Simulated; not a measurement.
# Pr2Cr2O6, PBEsol: a self-consistent calculation at fixed positions

Program: an electronic-structure code (development build), plane waves with its own PAW datasets. The cell is a known structure type with other elements put in, at an estimated volume. It was generated, and needn't be a real material.

## Input

Lengths are in Å, energies in eV and positions fractional. Keys for the starting density, mixing and convergence are left out.

```yaml
crystal:
  lattice:
    - [2.75776588, 1.59219615, 4.42068567]
    - [-2.75776588, 1.59219615, 4.42068567]
    - [0.0, -3.1843923, 4.42068567]
  atoms:
    - { symbol: Pr, position: [0.25, 0.25, 0.25] }
    - { symbol: Pr, position: [0.75, 0.75, 0.75] }
    - { symbol: Cr, position: [0.0, 0.0, 0.0] }
    - { symbol: Cr, position: [0.5, 0.5, 0.5] }
    - { symbol: O, position: [0.6942, 0.8058, 0.25] }
    - { symbol: O, position: [0.25, 0.6942, 0.8058] }
    - { symbol: O, position: [0.8058, 0.25, 0.6942] }
    - { symbol: O, position: [0.3058, 0.1942, 0.75] }
    - { symbol: O, position: [0.75, 0.3058, 0.1942] }
    - { symbol: O, position: [0.1942, 0.75, 0.3058] }
kpoints:
  mp_grid: { grid: [4, 4, 4], shift: [0.0, 0.0, 0.0] }
magnetization:
  spin_polarized: false
scf:
  occupations: { method: methfessel_paxton, width: 0.03 }
  lower_state_search: "off"
hamiltonian:
  pseudopotentials: { kind: paw }
  xc: pbesol
basis:
  ecutwfc: 420
```

## Result

- Free energy: -23755.3681 eV per cell, -2375.5368 eV per atom (its zero depends on the PAW datasets)
- Energy extrapolated to zero smearing: -23755.3676 eV per cell
- Valence electrons: 90
- k-points at the start of the run: 13
- Spin: not polarised

Electrons near each atom are the smooth valence density's integral over a sphere (radii in Å: Pr 1.40, Cr 1.40, O 0.95). The spheres may overlap, only waves up to 11 Å⁻¹ are summed, and the values aren't ionic charges.

| Atom | Electrons |
|---|---|
| Pr 1 | 10.36 |
| Pr 2 | 10.36 |
| Cr 3 | 14.41 |
| Cr 4 | 14.41 |
| O 5 | 5.67 |
| O 6 | 5.67 |
| O 7 | 5.67 |
| O 8 | 5.67 |
| O 9 | 5.67 |
| O 10 | 5.67 |

Long-wave Fourier components of the smooth valence density, as its integral over the cell times exp(-iG·r), in electrons:

| h k l | d, Å | Re | Im |
|---|---|---|---|
| 1 0 1 | 3.876 | 15.2 | 0.00 |
| 0 1 1 | 3.876 | 15.2 | 0.00 |
| 1 1 0 | 3.876 | 15.2 | 0.00 |
| 1 -1 0 | 2.758 | 18.0 | 0.00 |
| 1 0 -1 | 2.758 | 18.0 | 0.00 |
| 0 1 -1 | 2.758 | 18.0 | 0.00 |
| 1 1 2 | 2.724 | 19.8 | 0.00 |
| 2 1 1 | 2.724 | 19.8 | 0.00 |
| 1 2 1 | 2.724 | 19.8 | 0.00 |
| 2 0 1 | 2.340 | -9.74 | 0.00 |
| 1 0 2 | 2.340 | 9.74 | 0.00 |
| 0 1 2 | 2.340 | -9.74 | 0.00 |
| 0 2 1 | 2.340 | 9.74 | 0.00 |
| 2 1 0 | 2.340 | 9.74 | 0.00 |

This state isn't known to be the ground state.
